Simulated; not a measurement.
# Zn2LiSb2, r2SCAN: a self-consistent calculation at fixed positions

Program: an electronic-structure code (development build), plane waves with its own PAW datasets. The cell is a known structure type with other elements put in, then strained and with its atoms displaced. It was generated, and needn't be a real material.

## Input

Lengths are in Å, energies in eV and positions fractional. Keys for the starting density, mixing and convergence are left out.

```yaml
crystal:
  lattice:
    - [4.283358, -0.001634, 0.001581]
    - [-2.143094, 3.706283, 0.001174]
    - [0.002658, 0.003812, 7.190179]
  atoms:
    - { symbol: Zn, position: [0.315847, 0.675016, 0.646927] }
    - { symbol: Zn, position: [0.677522, 0.321029, 0.386375] }
    - { symbol: Li, position: [0.999145, 0.033133, 0.996624] }
    - { symbol: Sb, position: [0.365918, 0.664918, 0.238154] }
    - { symbol: Sb, position: [0.708958, 0.324185, 0.758493] }
kpoints:
  mp_grid: { grid: [5, 5, 3], shift: [0.0, 0.0, 0.0] }
magnetization:
  spin_polarized: false
scf:
  occupations: { method: fermi_dirac }
  lower_state_search: "off"
hamiltonian:
  pseudopotentials: { kind: paw }
  xc: r2scan
basis:
  ecutwfc: 500
```

## Result

- Free energy: -19855.5032 eV per cell, -3971.1006 eV per atom (its zero depends on the PAW datasets)
- Energy extrapolated to zero smearing: -19855.4858 eV per cell
- Valence electrons: 57
- k-points at the start of the run: 38
- Spin: not polarised

Electrons near each atom are the smooth valence density's integral over a sphere (radii in Å: Zn 1.40, Li 1.40, Sb 1.40). The spheres may overlap, only waves up to 11 Å⁻¹ are summed, and the values aren't ionic charges.

| Atom | Electrons |
|---|---|
| Zn 1 | 11.36 |
| Zn 2 | 11.26 |
| Li 3 | 2.51 |
| Sb 4 | 13.17 |
| Sb 5 | 13.31 |

Long-wave Fourier components of the smooth valence density, as its integral over the cell times exp(-iG·r), in electrons:

| h k l | d, Å | Re | Im |
|---|---|---|---|
| 0 0 1 | 7.190 | -10.8 | 1.65 |
| 1 -1 0 | 3.710 | -20.7 | 3.37 |
| 1 0 0 | 3.707 | -15.4 | 2.19 |
| 0 1 0 | 3.705 | -16.3 | -0.90 |
| 0 0 2 | 3.595 | -19.4 | -0.08 |
| 1 -1 1 | 3.297 | 14.1 | -3.24 |
| 1 -1 -1 | 3.297 | 3.32 | 7.03 |
| 1 0 1 | 3.297 | 1.60 | 2.55 |
| 0 1 1 | 3.295 | 11.8 | 0.93 |
| 1 0 -1 | 3.293 | 11.0 | -4.80 |
| 0 1 -1 | 3.292 | 1.26 | 1.13 |
| 1 0 2 | 2.582 | -6.20 | 1.42 |
| 1 -1 2 | 2.582 | 23.7 | -4.50 |
| 0 1 2 | 2.582 | 24.6 | -2.54 |

This state isn't known to be the ground state.
